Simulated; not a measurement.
# Ir4Si4Hg2, PBE: a self-consistent calculation at fixed positions

Program: an electronic-structure code (development build), plane waves with its own PAW datasets. The cell is a known structure type with other elements put in, at an estimated volume. It was generated, and needn't be a real material.

## Input

Lengths are in Å, energies in eV and positions fractional. Keys for the starting density, mixing and convergence are left out.

```yaml
crystal:
  lattice:
    - [0.0, 4.952647, 3.178376]
    - [0.0, -4.952647, 3.178376]
    - [5.621168, 0.0, -3.178376]
  atoms:
    - { symbol: Ir, position: [0.74566, 0.49566, 0.99132] }
    - { symbol: Ir, position: [0.00434, 0.75434, 0.50868] }
    - { symbol: Ir, position: [0.25434, 0.50434, 0.00868] }
    - { symbol: Ir, position: [0.99566, 0.24566, 0.49132] }
    - { symbol: Si, position: [0.697, 0.803, 0.25] }
    - { symbol: Si, position: [0.053, 0.447, 0.25] }
    - { symbol: Si, position: [0.303, 0.197, 0.75] }
    - { symbol: Si, position: [0.947, 0.553, 0.75] }
    - { symbol: Hg, position: [0.375, 0.125, 0.25] }
    - { symbol: Hg, position: [0.625, 0.875, 0.75] }
kpoints:
  mp_grid: { grid: [4, 4, 3], shift: [0.5, 0.5, 0.0] }
magnetization:
  spin_polarized: false
scf:
  occupations: { method: gaussian, width: 0.2238 }
  lower_state_search: "off"
hamiltonian:
  pseudopotentials: { kind: paw }
  xc: pbe
basis:
  ecutwfc: 420
```

## Result

- Free energy: -77911.8166 eV per cell, -7791.1817 eV per atom (its zero depends on the PAW datasets)
- Energy extrapolated to zero smearing: -77911.7620 eV per cell
- Valence electrons: 124
- k-points at the start of the run: 16
- Spin: not polarised

Electrons near each atom are the smooth valence density's integral over a sphere (radii in Å: Ir 1.40, Si 1.40, Hg 1.40). The spheres may overlap, only waves up to 11 Å⁻¹ are summed, and the values aren't ionic charges.

| Atom | Electrons |
|---|---|
| Ir 1 | 16.53 |
| Ir 2 | 16.53 |
| Ir 3 | 16.53 |
| Ir 4 | 16.53 |
| Si 5 | 4.47 |
| Si 6 | 4.48 |
| Si 7 | 4.47 |
| Si 8 | 4.48 |
| Hg 9 | 18.47 |
| Hg 10 | 18.47 |

Long-wave Fourier components of the smooth valence density, as its integral over the cell times exp(-iG·r), in electrons:

| h k l | d, Å | Re | Im |
|---|---|---|---|
| 0 1 0 | 4.831 | -6.34 | 0.00 |
| 0 1 -1 | 4.831 | -6.33 | 0.00 |
| 1 0 0 | 4.831 | 6.34 | 0.00 |
| 1 0 -1 | 4.831 | -6.33 | 0.00 |
| 1 -1 1 | 3.716 | -22.1 | 0.00 |
| 1 -1 -1 | 3.716 | 22.1 | 0.00 |
| 0 1 1 | 3.069 | -38.7 | 0.00 |
| 1 0 1 | 3.069 | -38.7 | 0.00 |
| 0 1 -2 | 3.069 | -38.6 | 0.00 |
| 1 0 -2 | 3.069 | 38.6 | 0.00 |
| 1 -2 0 | 2.835 | 0.95 | 0.00 |
| 1 -2 1 | 2.835 | -0.94 | 0.00 |
| 2 -1 0 | 2.835 | -0.95 | 0.00 |
| 2 -1 -1 | 2.835 | -0.94 | 0.00 |

This state isn't known to be the ground state.
